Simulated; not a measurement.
# Sc4Ta2Pd4, r2SCAN: a self-consistent calculation at fixed positions

Program: an electronic-structure code (development build), plane waves with its own PAW datasets. The cell is a known structure type with other elements put in, at an estimated volume. It was generated, and needn't be a real material.

## Input

Lengths are in Å, energies in eV and positions fractional. Keys for the starting density, mixing and convergence are left out.

```yaml
crystal:
  lattice:
    - [7.11576, 0.0, 0.0]
    - [0.0, 7.11576, 0.0]
    - [0.0, 0.0, 3.316703]
  atoms:
    - { symbol: Sc, position: [0.1716, 0.6716, 0.5] }
    - { symbol: Sc, position: [0.3284, 0.1716, 0.5] }
    - { symbol: Sc, position: [0.8284, 0.3284, 0.5] }
    - { symbol: Sc, position: [0.6716, 0.8284, 0.5] }
    - { symbol: Ta, position: [0.0, 0.0, 0.0] }
    - { symbol: Ta, position: [0.5, 0.5, 0.0] }
    - { symbol: Pd, position: [0.3706, 0.8706, 0.0] }
    - { symbol: Pd, position: [0.1294, 0.3706, 0.0] }
    - { symbol: Pd, position: [0.6294, 0.1294, 0.0] }
    - { symbol: Pd, position: [0.8706, 0.6294, 0.0] }
kpoints:
  mp_grid: { grid: [3, 3, 5], shift: [0.0, 0.0, 0.0] }
magnetization:
  spin_polarized: false
scf:
  occupations: { method: fermi_dirac, width: 0.0899 }
  lower_state_search: "off"
hamiltonian:
  pseudopotentials: { kind: paw }
  xc: r2scan
basis:
  ecutwfc: 500
```

## Result

- Free energy: -56397.4016 eV per cell, -5639.7402 eV per atom (its zero depends on the PAW datasets)
- Energy extrapolated to zero smearing: -56397.2647 eV per cell
- Valence electrons: 142
- k-points at the start of the run: 9
- Spin: not polarised

Electrons near each atom are the smooth valence density's integral over a sphere (radii in Å: Sc 1.40, Ta 1.40, Pd 1.40). The spheres may overlap, only waves up to 11 Å⁻¹ are summed, and the values aren't ionic charges.

| Atom | Electrons |
|---|---|
| Sc 1 | 9.80 |
| Sc 2 | 9.80 |
| Sc 3 | 9.80 |
| Sc 4 | 9.80 |
| Ta 5 | 11.10 |
| Ta 6 | 11.10 |
| Pd 7 | 17.70 |
| Pd 8 | 17.70 |
| Pd 9 | 17.70 |
| Pd 10 | 17.70 |

Long-wave Fourier components of the smooth valence density, as its integral over the cell times exp(-iG·r), in electrons:

| h k l | d, Å | Re | Im |
|---|---|---|---|
| 1 1 0 | 5.032 | -16.7 | 0.00 |
| 1 -1 0 | 5.032 | -16.7 | 0.00 |
| 0 2 0 | 3.558 | -3.30 | 0.00 |
| 2 0 0 | 3.558 | -3.30 | 0.00 |
| 0 0 1 | 3.317 | 37.4 | 0.00 |
| 1 2 0 | 3.182 | 15.9 | 0.00 |
| 1 -2 0 | 3.182 | -15.9 | 0.00 |
| 2 1 0 | 3.182 | -15.9 | 0.00 |
| 2 -1 0 | 3.182 | 15.9 | 0.00 |
| 1 1 1 | 2.769 | -3.65 | 0.00 |
| 1 1 -1 | 2.769 | -3.65 | 0.00 |
| 1 -1 1 | 2.769 | -3.65 | 0.00 |
| 1 -1 -1 | 2.769 | -3.65 | 0.00 |
| 2 2 0 | 2.516 | 16.8 | 0.00 |

This state isn't known to be the ground state.
